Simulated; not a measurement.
# Na2F4H2, r2SCAN: a self-consistent calculation at fixed positions

Program: an electronic-structure code (development build), plane waves with its own PAW datasets. The cell is a crystal's, with a point defect. It was generated, and needn't be a real material.

## Input

Lengths are in Å, energies in eV and positions fractional. Keys for the starting density, mixing and convergence are left out.

```yaml
crystal:
  lattice:
    - [1.197391, -1.429448, -2.823036]
    - [-1.177328, 5.072184, -2.771179]
    - [3.896018, 3.256476, 0.012178]
  atoms:
    - { symbol: Na, position: [0.015046, 0.007932, 0.999734] }
    - { symbol: F, position: [0.501181, 0.50248, 0.998887] }
    - { symbol: H, position: [0.493355, 0.010217, 0.490595] }
    - { symbol: H, position: [0.995634, 0.501384, 0.489045] }
    - { symbol: F, position: [0.485315, 0.086675, 0.234165] }
    - { symbol: F, position: [0.016504, 0.581633, 0.225367] }
    - { symbol: Na, position: [0.999137, 0.411106, 0.760967] }
    - { symbol: F, position: [0.51085, 0.91049, 0.769096] }
kpoints:
  mp_grid: { grid: [5, 4, 4], shift: [0.5, 0.0, 0.5] }
magnetization:
  spin_polarized: false
scf:
  occupations: { method: fermi_dirac }
  lower_state_search: "off"
hamiltonian:
  pseudopotentials: { kind: paw }
  xc: r2scan
basis:
  ecutwfc: 500
```

## Result

- Free energy: -6245.9224 eV per cell, -780.7403 eV per atom (its zero depends on the PAW datasets)
- Energy extrapolated to zero smearing: -6245.9222 eV per cell
- Valence electrons: 48
- k-points at the start of the run: 40
- Spin: not polarised

Electrons near each atom are the smooth valence density's integral over a sphere (radii in Å: Na 1.40, F 0.96, H 0.66). The spheres may overlap, only waves up to 11 Å⁻¹ are summed, and the values aren't ionic charges.

| Atom | Electrons |
|---|---|
| Na 1 | 8.49 |
| F 2 | 6.71 |
| H 3 | 0.67 |
| H 4 | 0.67 |
| F 5 | 6.77 |
| F 6 | 6.60 |
| Na 7 | 8.61 |
| F 8 | 6.73 |

Long-wave Fourier components of the smooth valence density, as its integral over the cell times exp(-iG·r), in electrons:

| h k l | d, Å | Re | Im |
|---|---|---|---|
| 0 1 0 | 5.408 | 0.08 | -1.10 |
| 0 0 1 | 4.659 | 15.9 | 1.15 |
| 0 1 1 | 4.531 | 1.20 | -0.99 |
| 1 0 0 | 3.380 | 1.90 | -1.31 |
| 0 1 -1 | 2.991 | 0.73 | 0.95 |
| 1 -1 0 | 2.926 | -8.10 | 0.96 |
| 0 2 1 | 2.890 | -7.69 | -0.81 |
| 1 1 0 | 2.810 | -8.28 | -1.68 |
| 1 0 1 | 2.758 | -0.31 | 0.58 |
| 1 -1 -1 | 2.738 | 22.1 | 0.41 |
| 1 0 -1 | 2.715 | 2.51 | -1.87 |
| 0 2 0 | 2.704 | 22.7 | 0.62 |
| 1 1 1 | 2.682 | 21.3 | -1.89 |
| 0 1 2 | 2.537 | 2.17 | 1.08 |

This state isn't known to be the ground state.
